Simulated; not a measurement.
# C6As4Zr3, a composed functional: a self-consistent calculation at fixed positions

Program: an electronic-structure code (development build), plane waves with its own PAW datasets. The cell is a known structure type with other elements put in, then strained and with its atoms displaced. It was generated, and needn't be a real material.

## Input

Lengths are in Å, energies in eV and positions fractional. Keys for the starting density, mixing and convergence are left out.

```yaml
crystal:
  lattice:
    - [1.785129, 3.073832, 0.000612]
    - [-1.765085, 3.062259, -0.007394]
    - [0.032711, -2.064633, 17.468796]
  atoms:
    - { symbol: C, position: [0.00463, 0.00791, 0.002684] }
    - { symbol: As, position: [0.514738, 0.534897, 0.611764] }
    - { symbol: C, position: [0.382359, 0.387721, 0.156984] }
    - { symbol: Zr, position: [0.943165, 0.907009, 0.751071] }
    - { symbol: C, position: [0.220486, 0.228224, 0.658924] }
    - { symbol: As, position: [0.43283, 0.454952, 0.338411] }
    - { symbol: C, position: [0.584282, 0.582129, 0.823492] }
    - { symbol: C, position: [0.51059, 0.483803, 0.498518] }
    - { symbol: As, position: [0.069144, 0.069176, 0.218338] }
    - { symbol: C, position: [0.132351, 0.072456, 0.339821] }
    - { symbol: As, position: [0.150357, 0.143875, 0.464288] }
    - { symbol: Zr, position: [0.306939, 0.289834, 0.909988] }
    - { symbol: Zr, position: [0.695647, 0.68575, 0.081373] }
kpoints:
  mp_grid: { grid: [6, 6, 1], shift: [0.0, 0.0, 0.0] }
magnetization:
  spin_polarized: false
scf:
  occupations: { method: fermi_dirac, width: 0.0144 }
  lower_state_search: "off"
hamiltonian:
  pseudopotentials: { kind: paw }
  xc: { exchange: rpw86, correlation: none }
basis:
  ecutwfc: 420
```

## Result

- Free energy: -33362.2864 eV per cell, -2566.3297 eV per atom (its zero depends on the PAW datasets)
- Energy extrapolated to zero smearing: -33362.2843 eV per cell
- Valence electrons: 120
- k-points at the start of the run: 20
- Spin: not polarised

Electrons near each atom are the smooth valence density's integral over a sphere (radii in Å: C 1.06, As 1.40, Zr 1.40). The spheres may overlap, only waves up to 11 Å⁻¹ are summed, and the values aren't ionic charges.

| Atom | Electrons |
|---|---|
| C 1 | 3.64 |
| As 2 | 14.31 |
| C 3 | 3.69 |
| Zr 4 | 10.00 |
| C 5 | 3.68 |
| As 6 | 14.51 |
| C 7 | 3.74 |
| C 8 | 3.80 |
| As 9 | 14.06 |
| C 10 | 3.95 |
| As 11 | 14.23 |
| Zr 12 | 9.82 |
| Zr 13 | 9.99 |

Long-wave Fourier components of the smooth valence density, as its integral over the cell times exp(-iG·r), in electrons:

| h k l | d, Å | Re | Im |
|---|---|---|---|
| 0 0 1 | 17.466 | -10.7 | -8.41 |
| 0 0 2 | 8.733 | -4.17 | -0.38 |
| 0 0 3 | 5.822 | 1.22 | 1.54 |
| 0 0 4 | 4.367 | -4.28 | 2.19 |
| 0 0 5 | 3.493 | -0.16 | -3.97 |
| 1 0 0 | 3.077 | -4.66 | -18.3 |
| 1 1 -1 | 3.063 | -5.66 | 12.9 |
| 1 0 -1 | 3.059 | 15.6 | 15.4 |
| 0 1 0 | 3.058 | -4.57 | -14.2 |
| 1 1 0 | 3.046 | 20.3 | -12.7 |
| 0 1 -1 | 3.045 | 15.3 | 13.5 |
| 1 0 1 | 3.002 | -1.49 | 5.58 |
| 1 1 -2 | 2.989 | -4.51 | -5.49 |
| 0 1 1 | 2.980 | -1.92 | 3.21 |

This state isn't known to be the ground state.
